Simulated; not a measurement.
# EuBi2Ti2, r2SCAN +U with spin-orbit coupling: a self-consistent calculation at fixed positions

Program: an electronic-structure code (development build), plane waves with its own PAW datasets. The cell is a known structure type with other elements put in, then strained and with its atoms displaced. It was generated, and needn't be a real material.

## Input

Lengths are in Å, energies in eV and positions fractional. Keys for the starting density, mixing and convergence are left out.

```yaml
crystal:
  lattice:
    - [4.731931, 0.032681, -0.014812]
    - [-2.337663, 4.09081, 0.007946]
    - [-0.024325, 0.001024, 7.786377]
  atoms:
    - { symbol: Eu, position: [0.994406, 0.998617, 0.002053], spin: 7, spin_axis: [-0.00312, 0.00013, 1.0] }
    - { symbol: Bi, position: [0.668675, 0.33221, 0.249362] }
    - { symbol: Bi, position: [0.333969, 0.686927, 0.753245] }
    - { symbol: Ti, position: [0.652151, 0.333436, 0.625921], spin: -1, spin_axis: [-0.00312, 0.00013, 1.0] }
    - { symbol: Ti, position: [0.34537, 0.663009, 0.370322], spin: 1, spin_axis: [-0.00312, 0.00013, 1.0] }
kpoints:
  mp_grid: { grid: [5, 5, 3], shift: [0.5, 0.5, 0.0] }
magnetization:
  noncollinear: true
  spin_orbit: true
scf:
  occupations: { method: fermi_dirac }
hamiltonian:
  pseudopotentials: { kind: paw_fr }
  xc: r2scan
  hubbard:
    projectors: all-electron-ortho-atomic
    sites:
      - { species: Eu, l: f, u_eff: 5.05 }
      - { species: Ti, l: d, u_eff: 6.57 }
basis:
  ecutwfc: 500
```

## Result

- Free energy: -38520.7156 eV per cell, -7704.1431 eV per atom (its zero depends on the PAW datasets)
- Energy extrapolated to zero smearing: -38520.7153 eV per cell
- Valence electrons: 71
- k-points at the start of the run: 75
- Spin: spinor wavefunctions
- Total spin moment of the cell: about (0.0, 0.0, 7.0) μB

Electrons near each atom are the smooth valence density's integral over a sphere (radii in Å: Eu 1.40, Bi 1.40, Ti 1.40). The spheres may overlap, only waves up to 11 Å⁻¹ are summed, and the values aren't ionic charges. The spin moments are the program's own, under a smooth weight round each atom that overlaps its neighbours', so an atom can show some of a neighbour's spin and they needn't add up to the total.

| Atom | Electrons | Spin moment (x, y, z), μB |
|---|---|---|
| Eu 1 | 14.83 | -0.02, 0.00, 6.58 |
| Bi 2 | 13.24 | 0.00, 0.00, -0.02 |
| Bi 3 | 13.22 | 0.00, 0.00, -0.01 |
| Ti 4 | 10.54 | 0.01, 0.00, -1.52 |
| Ti 5 | 10.54 | -0.01, 0.00, 1.50 |

Eigenvalues of the Hubbard occupation matrices (spin and orbital together):

- Eu 1 4f: 0.00 0.00 0.00 0.00 0.00 0.00 0.00 0.99 0.99 0.99 1.00 1.00 1.00 1.00
- Ti 4 3d: 0.03 0.03 0.05 0.05 0.06 0.07 0.07 0.08 0.98 0.98
- Ti 5 3d: 0.03 0.03 0.05 0.05 0.07 0.07 0.07 0.08 0.98 0.98

Long-wave Fourier components of the smooth valence density, as its integral over the cell times exp(-iG·r), in electrons:

| h k l | d, Å | Re | Im |
|---|---|---|---|
| 0 0 1 | 7.786 | 0.54 | -0.37 |
| 1 0 0 | 4.125 | -8.42 | 0.44 |
| 0 1 0 | 4.107 | -6.12 | 0.56 |
| 1 -1 0 | 4.076 | -6.95 | -0.27 |
| 0 0 2 | 3.893 | -9.16 | 0.01 |
| 1 0 -1 | 3.653 | 10.8 | 0.48 |
| 1 0 1 | 3.637 | 24.8 | -0.08 |
| 0 1 1 | 3.633 | 10.0 | 1.51 |
| 0 1 -1 | 3.632 | 24.2 | -0.65 |
| 1 -1 -1 | 3.619 | 21.0 | 1.48 |
| 1 -1 1 | 3.603 | 10.8 | -0.41 |
| 1 0 -2 | 2.839 | 5.20 | 0.81 |
| 0 1 2 | 2.826 | 3.76 | -1.04 |
| 0 1 -2 | 2.825 | 28.2 | -0.12 |

This state isn't known to be the ground state.
